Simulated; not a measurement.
# Al2O4H2, r2SCAN: a self-consistent calculation at fixed positions

Program: an electronic-structure code (development build), plane waves with its own PAW datasets. The cell matches entry 1544547 of the Crystallography Open Database, at 1.037 times its volume per atom.

## Input

Lengths are in Å, energies in eV and positions fractional. Keys for the starting density, mixing and convergence are left out.

```yaml
crystal:
  lattice:
    - [4.77044306, 0.0, 0.0]
    - [0.0, 4.27613596, 0.0]
    - [0.0, 0.0, 2.86686978]
  atoms:
    - { symbol: Al, position: [0.0, 0.2749, 0.0] }
    - { symbol: Al, position: [0.5, 0.7251, 0.5] }
    - { symbol: O, position: [0.344, 0.4987, 0.0] }
    - { symbol: O, position: [0.844, 0.5013, 0.5] }
    - { symbol: O, position: [0.647, 0.9992, 0.0] }
    - { symbol: O, position: [0.147, 0.0008, 0.5] }
    - { symbol: H, position: [0.5166, 0.1998, 0.0] }
    - { symbol: H, position: [0.0166, 0.8002, 0.5] }
kpoints:
  mp_grid: { grid: [4, 4, 6], shift: [0.0, 0.0, 0.0] }
magnetization:
  spin_polarized: false
scf:
  occupations: { method: tetrahedron }
  lower_state_search: "off"
hamiltonian:
  pseudopotentials: { kind: paw }
  xc: r2scan
basis:
  ecutwfc: 500
```

## Result

- Free energy: -3396.3294 eV per cell, -424.5412 eV per atom (its zero depends on the PAW datasets)
- Valence electrons: 32
- k-points at the start of the run: 36
- Spin: not polarised

Electrons near each atom are the smooth valence density's integral over a sphere (radii in Å: Al 1.40, O 0.95, H 0.66). The spheres may overlap, only waves up to 11 Å⁻¹ are summed, and the values aren't ionic charges.

| Atom | Electrons |
|---|---|
| Al 1 | 3.48 |
| Al 2 | 3.48 |
| O 3 | 5.91 |
| O 4 | 5.91 |
| O 5 | 5.95 |
| O 6 | 5.95 |
| H 7 | 0.89 |
| H 8 | 0.89 |

Long-wave Fourier components of the smooth valence density, as its integral over the cell times exp(-iG·r), in electrons:

| h k l | d, Å | Re | Im |
|---|---|---|---|
| 0 1 0 | 4.276 | -0.06 | 0.00 |
| 1 1 0 | 3.184 | 0.03 | -0.04 |
| 1 -1 0 | 3.184 | -0.03 | 0.04 |
| 1 0 1 | 2.457 | -9.70 | -0.26 |
| 1 0 -1 | 2.457 | -9.70 | -0.26 |
| 2 0 0 | 2.385 | -4.00 | -0.42 |
| 0 1 1 | 2.381 | 0.00 | -0.91 |
| 0 1 -1 | 2.381 | 0.00 | -0.91 |
| 0 2 0 | 2.138 | 13.0 | 0.00 |
| 1 1 1 | 2.131 | -0.52 | 10.9 |
| 1 1 -1 | 2.131 | -0.52 | 10.9 |
| 1 -1 1 | 2.131 | -0.52 | 10.9 |
| 1 -1 -1 | 2.131 | -0.52 | 10.9 |
| 2 1 0 | 2.083 | 0.91 | -12.4 |

This state isn't known to be the ground state.
